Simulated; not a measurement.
# SLa, RPBE: a self-consistent calculation at fixed positions

Program: an electronic-structure code (development build), plane waves with its own PAW datasets. The cell matches entry 1539531 of the Crystallography Open Database, at 0.979 times its volume per atom.

## Input

Lengths are in Å, energies in eV and positions fractional. Keys for the starting density, mixing and convergence are left out.

```yaml
crystal:
  lattice:
    - [0.0, 2.90617389, 2.90617389]
    - [2.90617389, 0.0, 2.90617389]
    - [2.90617389, 2.90617389, 0.0]
  atoms:
    - { symbol: S, position: [0.5, 0.5, 0.5] }
    - { symbol: La, position: [0.0, 0.0, 0.0] }
kpoints:
  mp_grid: { grid: [5, 5, 5], shift: [0.0, 0.0, 0.0] }
magnetization:
  spin_polarized: false
scf:
  occupations: { method: fermi_dirac, width: 0.0348 }
  lower_state_search: "off"
hamiltonian:
  pseudopotentials: { kind: paw }
  xc: rpbe
basis:
  ecutwfc: 420
```

## Result

- Free energy: -7169.5009 eV per cell, -3584.7505 eV per atom (its zero depends on the PAW datasets)
- Energy extrapolated to zero smearing: -7169.4964 eV per cell
- Valence electrons: 17
- k-points at the start of the run: 10
- Spin: not polarised

Electrons near each atom are the smooth valence density's integral over a sphere (radii in Å: S 1.32, La 1.40). The spheres may overlap, only waves up to 11 Å⁻¹ are summed, and the values aren't ionic charges.

| Atom | Electrons |
|---|---|
| S 1 | 5.48 |
| La 2 | 8.27 |

Long-wave Fourier components of the smooth valence density, as its integral over the cell times exp(-iG·r), in electrons:

| h k l | d, Å | Re | Im |
|---|---|---|---|
| 0 0 1 | 3.356 | 1.61 | 0.00 |
| 0 1 0 | 3.356 | 1.61 | 0.00 |
| 1 0 0 | 3.356 | 1.61 | 0.00 |
| 1 1 1 | 3.356 | 1.61 | 0.00 |
| 0 1 1 | 2.906 | 6.31 | 0.00 |
| 1 0 1 | 2.906 | 6.31 | 0.00 |
| 1 1 0 | 2.906 | 6.31 | 0.00 |
| 1 2 1 | 2.055 | 2.48 | 0.00 |
| 2 1 1 | 2.055 | 2.48 | 0.00 |
| 0 1 -1 | 2.055 | 2.48 | 0.00 |
| 1 0 -1 | 2.055 | 2.48 | 0.00 |
| 1 1 2 | 2.055 | 2.48 | 0.00 |
| 1 -1 0 | 2.055 | 2.48 | 0.00 |
| 1 1 -1 | 1.752 | 0.45 | 0.00 |

This state isn't known to be the ground state.
